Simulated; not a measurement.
# Zn2Te2N4H8, r2SCAN: a self-consistent calculation at fixed positions

Program: an electronic-structure code (development build), plane waves with its own PAW datasets. The cell is disordered. It was generated, and needn't be a real material.

## Input

Lengths are in Å, energies in eV and positions fractional. Keys for the starting density, mixing and convergence are left out.

```yaml
crystal:
  lattice:
    - [6.569502, 0.468301, -0.562545]
    - [-0.002485, 6.546821, 0.476465]
    - [-1.446331, -0.11418, 5.532731]
  atoms:
    - { symbol: Zn, position: [0.920777, 0.896346, 0.235405] }
    - { symbol: Zn, position: [0.980054, 0.102731, 0.747703] }
    - { symbol: Te, position: [0.430174, 0.792355, 0.217967] }
    - { symbol: Te, position: [0.726987, 0.52416, 0.854042] }
    - { symbol: "N", position: [0.218185, 0.743124, 0.690322] }
    - { symbol: "N", position: [0.955208, 0.519094, 0.496377] }
    - { symbol: H, position: [0.964234, 0.251659, 0.338388] }
    - { symbol: H, position: [0.664186, 0.444227, 0.269369] }
    - { symbol: H, position: [0.046555, 0.745717, 0.921703] }
    - { symbol: H, position: [0.491239, 0.858916, 0.677224] }
    - { symbol: "N", position: [0.292927, 0.109768, 0.524134] }
    - { symbol: "N", position: [0.311691, 0.463189, 0.495654] }
    - { symbol: H, position: [0.603038, 0.166285, 0.729994] }
    - { symbol: H, position: [0.588029, 0.222745, 0.048738] }
    - { symbol: H, position: [0.106108, 0.562327, 0.15832] }
    - { symbol: H, position: [0.416321, 0.277741, 0.267511] }
kpoints:
  mp_grid: { grid: [3, 3, 4], shift: [0.0, 0.0, 0.5] }
magnetization:
  spin_polarized: false
scf:
  occupations: { method: cold, width: 0.0161 }
  lower_state_search: "off"
hamiltonian:
  pseudopotentials: { kind: paw }
  xc: r2scan
basis:
  ecutwfc: 500
```

## Result

- Free energy: -22274.4381 eV per cell, -1392.1524 eV per atom (its zero depends on the PAW datasets)
- Energy extrapolated to zero smearing: -22274.4378 eV per cell
- Valence electrons: 84
- k-points at the start of the run: 18
- Spin: not polarised

Electrons near each atom are the smooth valence density's integral over a sphere (radii in Å: Zn 1.40, Te 1.40, N 1.02, H 0.66). The spheres may overlap, only waves up to 11 Å⁻¹ are summed, and the values aren't ionic charges.

| Atom | Electrons |
|---|---|
| Zn 1 | 10.69 |
| Zn 2 | 10.68 |
| Te 3 | 13.71 |
| Te 4 | 13.72 |
| N 5 | 4.18 |
| N 6 | 4.17 |
| H 7 | 0.44 |
| H 8 | 0.42 |
| H 9 | 0.45 |
| H 10 | 0.42 |
| N 11 | 4.15 |
| N 12 | 4.14 |
| H 13 | 0.44 |
| H 14 | 0.45 |
| H 15 | 0.43 |
| H 16 | 0.40 |

Long-wave Fourier components of the smooth valence density, as its integral over the cell times exp(-iG·r), in electrons:

| h k l | d, Å | Re | Im |
|---|---|---|---|
| 0 1 0 | 6.532 | 0.84 | 14.9 |
| 1 0 0 | 6.205 | 6.89 | 3.07 |
| 0 0 1 | 5.373 | -2.48 | 0.80 |
| 1 0 -1 | 4.985 | 3.41 | 4.47 |
| 1 1 0 | 4.705 | 12.2 | -16.5 |
| 1 -1 0 | 4.317 | 6.38 | -1.10 |
| 0 1 1 | 4.315 | 14.9 | -3.66 |
| 0 1 -1 | 4.002 | -17.1 | 15.0 |
| 1 -1 -1 | 3.966 | -7.91 | -7.39 |
| 1 1 -1 | 3.959 | -4.73 | -12.4 |
| 1 0 1 | 3.514 | -9.03 | 21.7 |
| 0 2 0 | 3.266 | 7.31 | -0.94 |
| 1 1 1 | 3.231 | 15.1 | -1.68 |
| 2 0 -1 | 3.197 | -16.2 | 6.73 |

This state isn't known to be the ground state.
